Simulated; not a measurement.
# BaCrO3, HSE06: a self-consistent calculation at fixed positions

Program: an electronic-structure code (development build), plane waves with its own PAW datasets. The cell is a known structure type with other elements put in, at an estimated volume. It was generated, and needn't be a real material.

## Input

Lengths are in Å, energies in eV and positions fractional. Keys for the starting density, mixing and convergence are left out.

```yaml
crystal:
  lattice:
    - [4.004011, 0.0, 0.0]
    - [0.0, 4.004011, 0.0]
    - [0.0, 0.0, 4.02223]
  atoms:
    - { symbol: Ba, position: [0.0, 0.0, 0.0] }
    - { symbol: Cr, position: [0.5, 0.5, 0.5], spin: 3.0 }
    - { symbol: O, position: [0.5, 0.5, 0.0] }
    - { symbol: O, position: [0.5, 0.0, 0.5] }
    - { symbol: O, position: [0.0, 0.5, 0.5] }
kpoints:
  mp_grid: { grid: [3, 3, 3], shift: [0, 0, 0] }
magnetization:
  spin_polarized: true
scf:
  occupations: { method: methfessel_paxton, width: 0.0203 }
hamiltonian:
  pseudopotentials: { kind: paw }
  xc: hse06
basis:
  ecutwfc: 420
```

## Result

The hybrid ran on the mesh above. Its free energy and density were then corrected to a 5×5×5 mesh, by adding the change that a PBE run showed between the two meshes.

- Free energy: -11036.2854 eV per cell, -2207.2571 eV per atom (its zero depends on the PAW datasets)
- Valence electrons: 42
- Spin: collinear
- Total spin moment of the cell: about 2.0 μB

Electrons near each atom are the smooth valence density's integral over a sphere (radii in Å: Ba 1.40, Cr 1.40, O 0.95). The spheres may overlap, only waves up to 11 Å⁻¹ are summed, and the values aren't ionic charges. The spin moments are the program's own, from other spheres that don't overlap.

| Atom | Electrons | Spin moment, μB |
|---|---|---|
| Ba 1 | 7.41 | -0.01 |
| Cr 2 | 13.76 | 1.93 |
| O 3 | 5.69 | -0.01 |
| O 4 | 5.68 | -0.11 |
| O 5 | 5.68 | -0.11 |

Long-wave Fourier components of the smooth valence density, as the integral over the cell of the density times exp(-iG·r), in electrons:

| h k l | d, Å | Re | Im |
|---|---|---|---|
| 0 0 1 | 4.022 | -10.5 | 0.00 |
| 0 1 0 | 4.004 | -10.6 | 0.00 |
| 1 0 0 | 4.004 | -10.6 | 0.00 |
| 0 1 1 | 2.838 | 7.47 | 0.00 |
| 0 1 -1 | 2.838 | 7.51 | 0.00 |
| 1 0 1 | 2.838 | 7.51 | 0.00 |
| 1 0 -1 | 2.838 | 7.47 | 0.00 |
| 1 1 0 | 2.831 | 7.50 | 0.00 |
| 1 -1 0 | 2.831 | 7.48 | 0.00 |
| 1 1 1 | 2.315 | 5.18 | 0.00 |
| 1 1 -1 | 2.315 | 5.18 | 0.00 |
| 1 -1 1 | 2.315 | 5.17 | 0.00 |
| 1 -1 -1 | 2.315 | 5.15 | 0.00 |
| 0 0 2 | 2.011 | 16.5 | 0.00 |

A later search on this cell and these settings reached a state 11 meV per atom lower, so the state above isn't the ground state. The atoms' spin moments are those before the correction to the finer mesh. A hybrid can settle in a wrong state on a partly filled d or f shell, so these values are doubtful.
